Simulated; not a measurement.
# Cr2CaS2, HSE06: a self-consistent calculation at fixed positions

Program: an electronic-structure code (development build), plane waves with its own PAW datasets. The cell is a known structure type with other elements put in, at an estimated volume. It was generated, and needn't be a real material.

## Input

Lengths are in Å, energies in eV and positions fractional. Keys for the starting density, mixing and convergence are left out.

```yaml
crystal:
  lattice:
    - [1.953494, 3.383551, 0.0]
    - [-1.953494, 3.383551, 0.0]
    - [0.0, 0.0, 6.468347]
  atoms:
    - { symbol: Cr, position: [0.3333, 0.3334, 0.37649], spin: 3.0 }
    - { symbol: Cr, position: [0.6667, 0.6666, 0.62351], spin: 3.0 }
    - { symbol: Ca, position: [0.0, 0.0, 0.0], spin: 0.0 }
    - { symbol: S, position: [0.3333, 0.3334, 0.7463], spin: 0.0 }
    - { symbol: S, position: [0.6667, 0.6666, 0.2537], spin: 0.0 }
kpoints:
  mp_grid: { grid: [5, 5, 3], shift: [0, 0, 0] }
magnetization:
  spin_polarized: true
scf:
  occupations: { method: fermi_dirac, width: 0.0862 }
hamiltonian:
  pseudopotentials: { kind: paw }
  xc: hse06
basis:
  ecutwfc: 420
```

## Result

- Free energy: -10381.4776 eV per cell, -2076.2955 eV per atom (its zero depends on the PAW datasets)
- Energy extrapolated to zero smearing: -10381.4774 eV per cell
- Valence electrons: 50
- k-points at the start of the run: 24
- Spin: collinear
- Total spin moment of the cell: about 0.0 μB

Electrons near each atom are the smooth valence density's integral over a sphere (radii in Å: Cr 1.40, Ca 1.40, S 1.32). The spheres may overlap, only waves up to 11 Å⁻¹ are summed, and the values aren't ionic charges. The spin moments are the program's own, from other spheres that don't overlap.

| Atom | Electrons | Spin moment, μB |
|---|---|---|
| Cr 1 | 13.52 | -3.55 |
| Cr 2 | 13.52 | 3.55 |
| Ca 3 | 8.56 | 0.00 |
| S 4 | 5.67 | 0.01 |
| S 5 | 5.68 | -0.01 |

Long-wave Fourier components of the smooth valence density, as its integral over the cell times exp(-iG·r), in electrons:

| h k l | d, Å | Re | Im |
|---|---|---|---|
| 0 0 1 | 6.468 | -9.85 | 0.00 |
| 1 0 0 | 3.384 | -7.21 | 0.00 |
| 1 1 0 | 3.384 | -7.21 | 0.00 |
| 0 1 0 | 3.384 | -7.22 | 0.00 |
| 0 0 2 | 3.234 | 0.43 | 0.00 |
| 1 0 1 | 2.998 | 5.53 | 0.00 |
| 1 0 -1 | 2.998 | 19.3 | 0.00 |
| 1 1 1 | 2.998 | 19.3 | 0.00 |
| 1 1 -1 | 2.998 | 5.53 | 0.00 |
| 0 1 1 | 2.998 | 5.54 | 0.00 |
| 0 1 -1 | 2.998 | 19.3 | 0.00 |
| 1 0 2 | 2.338 | 19.3 | 0.00 |
| 1 0 -2 | 2.338 | -7.74 | 0.00 |
| 1 1 2 | 2.338 | -7.74 | 0.00 |

This state isn't known to be the ground state. A hybrid can settle in a wrong state on a partly filled d or f shell, so these values are doubtful.
